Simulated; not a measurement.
# Ni2S2TlCl4Zr2, a composed functional: a self-consistent calculation at fixed positions

Program: an electronic-structure code (development build), plane waves with its own PAW datasets. The cell is a stack of two films. It was generated, and needn't be a real material.

## Input

Lengths are in Å, energies in eV and positions fractional. Keys for the starting density, mixing and convergence are left out.

```yaml
crystal:
  lattice:
    - [8.143821, -0.051637, 0.044909]
    - [0.387495, 3.577667, -0.002509]
    - [0.044811, -0.010956, 8.044732]
  atoms:
    - { symbol: Ni, position: [0.679123, 0.640057, 0.075266] }
    - { symbol: Ni, position: [0.857567, 0.0063, 0.308856] }
    - { symbol: S, position: [0.556067, 0.157803, 0.198113] }
    - { symbol: S, position: [0.944706, 0.552563, 0.101761] }
    - { symbol: Tl, position: [0.233039, 0.854249, 0.182544] }
    - { symbol: Cl, position: [0.911106, 0.040392, 0.52338] }
    - { symbol: Cl, position: [0.129038, 0.570667, 0.812229] }
    - { symbol: Zr, position: [0.260656, 0.964204, 0.640708] }
    - { symbol: Zr, position: [0.456383, 0.506689, 0.915479] }
    - { symbol: Cl, position: [0.483914, 0.462635, 0.605382] }
    - { symbol: Cl, position: [0.697851, 0.000995, 0.877227] }
kpoints:
  mp_grid: { grid: [3, 5, 3], shift: [0.5, 0.5, 0.0] }
magnetization:
  spin_polarized: false
scf:
  occupations: { method: cold, width: 0.0135 }
  lower_state_search: "off"
hamiltonian:
  pseudopotentials: { kind: paw }
  xc: { exchange: { rpbe: 0.65, pbe: 0.35 }, correlation: pbe }
basis:
  ecutwfc: 420
```

## Result

- Free energy: -37656.2938 eV per cell, -3423.2994 eV per atom (its zero depends on the PAW datasets)
- Energy extrapolated to zero smearing: -37656.2939 eV per cell
- Valence electrons: 113
- k-points at the start of the run: 23
- Spin: not polarised

Electrons near each atom are the smooth valence density's integral over a sphere (radii in Å: Ni 1.38, S 1.32, Tl 1.40, Cl 1.28, Zr 1.40). The spheres may overlap, only waves up to 11 Å⁻¹ are summed, and the values aren't ionic charges.

| Atom | Electrons |
|---|---|
| Ni 1 | 18.42 |
| Ni 2 | 18.15 |
| S 3 | 5.37 |
| S 4 | 5.36 |
| Tl 5 | 11.26 |
| Cl 6 | 6.75 |
| Cl 7 | 6.36 |
| Zr 8 | 10.12 |
| Zr 9 | 10.20 |
| Cl 10 | 6.35 |
| Cl 11 | 6.42 |

Long-wave Fourier components of the smooth valence density, as its integral over the cell times exp(-iG·r), in electrons:

| h k l | d, Å | Re | Im |
|---|---|---|---|
| 1 0 0 | 8.102 | -4.90 | 11.7 |
| 0 0 1 | 8.044 | 18.0 | -14.1 |
| 1 0 1 | 5.741 | 5.06 | -1.93 |
| 1 0 -1 | 5.676 | -35.4 | 20.9 |
| 2 0 0 | 4.051 | -14.0 | 4.06 |
| 0 0 2 | 4.022 | -5.46 | -13.3 |
| 2 0 1 | 3.635 | 2.30 | -12.3 |
| 1 0 2 | 3.619 | -18.6 | 16.9 |
| 2 0 -1 | 3.602 | -13.2 | -28.6 |
| 1 0 -2 | 3.587 | -2.33 | 1.39 |
| 0 1 0 | 3.580 | 9.17 | 17.1 |
| 1 1 0 | 3.405 | 18.9 | 1.88 |
| 0 1 -1 | 3.274 | -27.7 | 27.6 |
| 0 1 1 | 3.268 | -15.9 | 0.20 |

This state isn't known to be the ground state.
